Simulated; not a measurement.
# ScSe, PBE0: a self-consistent calculation at fixed positions

Program: an electronic-structure code (development build), plane waves with its own PAW datasets. The cell is a known structure type with other elements put in, at an estimated volume. It was generated, and needn't be a real material.

## Input

Lengths are in Å, energies in eV and positions fractional. Keys for the starting density, mixing and convergence are left out.

```yaml
crystal:
  lattice:
    - [0.0, 2.644166, 2.644166]
    - [2.644166, 0.0, 2.644166]
    - [2.644166, 2.644166, 0.0]
  atoms:
    - { symbol: Sc, position: [0.5, 0.5, 0.5] }
    - { symbol: Se, position: [0.0, 0.0, 0.0] }
kpoints:
  mp_grid: { grid: [4, 4, 4], shift: [0, 0, 0] }
magnetization:
  spin_polarized: false
scf:
  occupations: { method: fermi_dirac, width: 0.0309 }
hamiltonian:
  pseudopotentials: { kind: paw }
  xc: pbe0
basis:
  ecutwfc: 420
```

## Result

The hybrid ran on the mesh above. Its free energy and density were then corrected to a 6×6×6 mesh, by adding the change that a PBE run showed between the two meshes.

- Free energy: -7609.9384 eV per cell, -3804.9692 eV per atom (its zero depends on the PAW datasets)
- Valence electrons: 27
- k-points at the start of the run: 8
- Spin: not polarised

Electrons near each atom are the smooth valence density's integral over a sphere (radii in Å: Sc 1.40, Se 1.40). The spheres may overlap, only waves up to 11 Å⁻¹ are summed, and the values aren't ionic charges.

| Atom | Electrons |
|---|---|
| Sc 1 | 9.70 |
| Se 2 | 15.45 |

Long-wave Fourier components of the smooth valence density, as its integral over the cell times exp(-iG·r), in electrons:

| h k l | d, Å | Re | Im |
|---|---|---|---|
| 0 1 0 | 3.053 | 4.67 | 0.00 |
| 1 0 0 | 3.053 | 4.67 | 0.00 |
| 1 1 1 | 3.053 | 4.67 | 0.00 |
| 0 0 1 | 3.053 | 4.67 | 0.00 |
| 0 1 1 | 2.644 | 15.6 | 0.00 |
| 1 0 1 | 2.644 | 15.6 | 0.00 |
| 1 1 0 | 2.644 | 15.6 | 0.00 |
| 1 1 2 | 1.870 | 10.9 | 0.00 |
| 1 2 1 | 1.870 | 10.9 | 0.00 |
| 1 -1 0 | 1.870 | 10.9 | 0.00 |
| 2 1 1 | 1.870 | 10.9 | 0.00 |
| 0 1 -1 | 1.870 | 10.9 | 0.00 |
| 1 0 -1 | 1.870 | 10.9 | 0.00 |
| 1 2 2 | 1.595 | 3.25 | 0.00 |

This state isn't known to be the ground state.
